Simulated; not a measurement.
# Au4Pr2S6, a composed functional +U: a self-consistent calculation at fixed positions

Program: an electronic-structure code (development build), plane waves with its own PAW datasets. The cell is a known structure type with other elements put in, at an estimated volume. It was generated, and needn't be a real material.

## Input

Lengths are in Å, energies in eV and positions fractional. Keys for the starting density, mixing and convergence are left out.

```yaml
crystal:
  lattice:
    - [7.656566, 0.0, 0.0]
    - [0.0, 3.641751, 0.0]
    - [-1.293169, 0.0, 9.854471]
  atoms:
    - { symbol: Au, position: [0.06374, 0.25, 0.66029] }
    - { symbol: Au, position: [0.93626, 0.75, 0.33971] }
    - { symbol: Au, position: [0.75009, 0.25, 0.00227] }
    - { symbol: Au, position: [0.24991, 0.75, 0.99773] }
    - { symbol: Pr, position: [0.41111, 0.25, 0.33548] }
    - { symbol: Pr, position: [0.58889, 0.75, 0.66452] }
    - { symbol: S, position: [0.1362, 0.25, 0.1927] }
    - { symbol: S, position: [0.8638, 0.75, 0.8073] }
    - { symbol: S, position: [0.4565, 0.25, 0.7868] }
    - { symbol: S, position: [0.5435, 0.75, 0.2132] }
    - { symbol: S, position: [0.6888, 0.25, 0.51506] }
    - { symbol: S, position: [0.3112, 0.75, 0.48494] }
kpoints:
  mp_grid: { grid: [3, 5, 2], shift: [0.5, 0.5, 0.0] }
magnetization:
  spin_polarized: false
scf:
  occupations: { method: fermi_dirac }
hamiltonian:
  pseudopotentials: { kind: paw }
  xc: { exchange: { rpbe: 0.6, slater: 0.4 }, correlation: pbe }
  hubbard:
    projectors: all-electron-ortho-atomic
    sites: [{ species: Pr, l: f, u: 4.87, j: 0.61 }]
basis:
  ecutwfc: 420
```

## Result

- Free energy: -71008.5760 eV per cell, -5917.3813 eV per atom (its zero depends on the PAW datasets)
- Energy extrapolated to zero smearing: -71008.4708 eV per cell
- Valence electrons: 138
- k-points at the start of the run: 12
- Spin: not polarised

Electrons near each atom are the smooth valence density's integral over a sphere (radii in Å: Au 1.40, Pr 1.40, S 1.32). The spheres may overlap, only waves up to 11 Å⁻¹ are summed, and the values aren't ionic charges.

| Atom | Electrons |
|---|---|
| Au 1 | 17.50 |
| Au 2 | 17.50 |
| Au 3 | 17.48 |
| Au 4 | 17.48 |
| Pr 5 | 10.91 |
| Pr 6 | 10.91 |
| S 7 | 5.25 |
| S 8 | 5.25 |
| S 9 | 5.38 |
| S 10 | 5.38 |
| S 11 | 5.47 |
| S 12 | 5.47 |

Eigenvalues of the Hubbard occupation matrices (for one spin):

- Pr 5 4f: 0.00 0.03 0.03 0.04 0.10 0.11 0.69
- Pr 6 4f: 0.00 0.03 0.03 0.04 0.10 0.11 0.69

Long-wave Fourier components of the smooth valence density, as its integral over the cell times exp(-iG·r), in electrons:

| h k l | d, Å | Re | Im |
|---|---|---|---|
| 0 0 1 | 9.854 | 0.13 | 0.00 |
| 1 0 0 | 7.591 | 6.15 | 0.00 |
| 1 0 -1 | 6.432 | -0.41 | 0.00 |
| 1 0 1 | 5.668 | -6.64 | 0.00 |
| 0 0 2 | 4.927 | 3.27 | 0.00 |
| 1 0 -2 | 4.403 | -1.47 | 0.00 |
| 1 0 2 | 3.907 | -8.50 | 0.00 |
| 2 0 0 | 3.796 | -1.85 | 0.00 |
| 2 0 -1 | 3.708 | -52.9 | 0.00 |
| 0 1 1 | 3.416 | 11.2 | 0.00 |
| 0 1 -1 | 3.416 | -11.2 | 0.00 |
| 2 0 1 | 3.397 | -15.7 | 0.00 |
| 0 0 3 | 3.285 | 48.0 | 0.00 |
| 1 1 0 | 3.284 | 8.22 | 0.00 |

This state isn't known to be the ground state.
